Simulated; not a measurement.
# CuCNa2Te2, r2SCAN: a self-consistent calculation at fixed positions

Program: an electronic-structure code (development build), plane waves with its own PAW datasets. The cell is a crystal's, with a point defect. It was generated, and needn't be a real material.

## Input

Lengths are in Å, energies in eV and positions fractional. Keys for the starting density, mixing and convergence are left out.

```yaml
crystal:
  lattice:
    - [4.295836, 0.073764, -0.049593]
    - [0.073764, 4.241153, 0.02994]
    - [-0.080504, 0.048602, 6.75584]
  atoms:
    - { symbol: Cu, position: [0.743629, 0.245283, 0.503145] }
    - { symbol: C, position: [0.250707, 0.72744, 0.500315] }
    - { symbol: Na, position: [0.259104, 0.259922, 0.16758] }
    - { symbol: Na, position: [0.752662, 0.749867, 0.836763] }
    - { symbol: Te, position: [0.256575, 0.252221, 0.728395] }
    - { symbol: Te, position: [0.757483, 0.747197, 0.278524] }
kpoints:
  mp_grid: { grid: [4, 4, 3], shift: [0.5, 0.5, 0.0] }
magnetization:
  spin_polarized: false
scf:
  occupations: { method: cold, width: 0.0105 }
  lower_state_search: "off"
hamiltonian:
  pseudopotentials: { kind: paw }
  xc: r2scan
total_charge: -1
basis:
  ecutwfc: 500
```

## Result

- Free energy: -23837.5706 eV per cell, -3972.9284 eV per atom (its zero depends on the PAW datasets)
- Energy extrapolated to zero smearing: -23837.5706 eV per cell
- Valence electrons: 74
- k-points at the start of the run: 24
- Spin: not polarised

Electrons near each atom are the smooth valence density's integral over a sphere (radii in Å: Cu 1.40, C 1.06, Na 1.40, Te 1.40). The spheres may overlap, only waves up to 11 Å⁻¹ are summed, and the values aren't ionic charges.

| Atom | Electrons |
|---|---|
| Cu 1 | 18.64 |
| C 2 | 3.32 |
| Na 3 | 8.39 |
| Na 4 | 8.39 |
| Te 5 | 14.30 |
| Te 6 | 14.30 |

Long-wave Fourier components of the smooth valence density, as its integral over the cell times exp(-iG·r), in electrons:

| h k l | d, Å | Re | Im |
|---|---|---|---|
| 0 0 1 | 6.754 | -17.6 | 0.34 |
| 1 0 0 | 4.293 | -0.92 | 13.3 |
| 0 1 0 | 4.239 | -0.80 | -13.3 |
| 1 0 -1 | 3.663 | -8.58 | -12.8 |
| 0 1 1 | 3.615 | 9.29 | 13.2 |
| 1 0 1 | 3.585 | 9.32 | -13.7 |
| 0 1 -1 | 3.567 | -9.67 | 12.2 |
| 0 0 2 | 3.377 | -8.53 | 0.45 |
| 1 1 0 | 3.070 | -15.4 | 3.09 |
| 1 -1 0 | 2.965 | 14.9 | -0.75 |
| 1 1 -1 | 2.802 | -20.3 | -1.22 |
| 1 1 1 | 2.788 | -19.6 | -0.65 |
| 1 -1 -1 | 2.742 | 20.0 | 0.24 |
| 1 -1 1 | 2.689 | 19.5 | -0.36 |

This state isn't known to be the ground state.
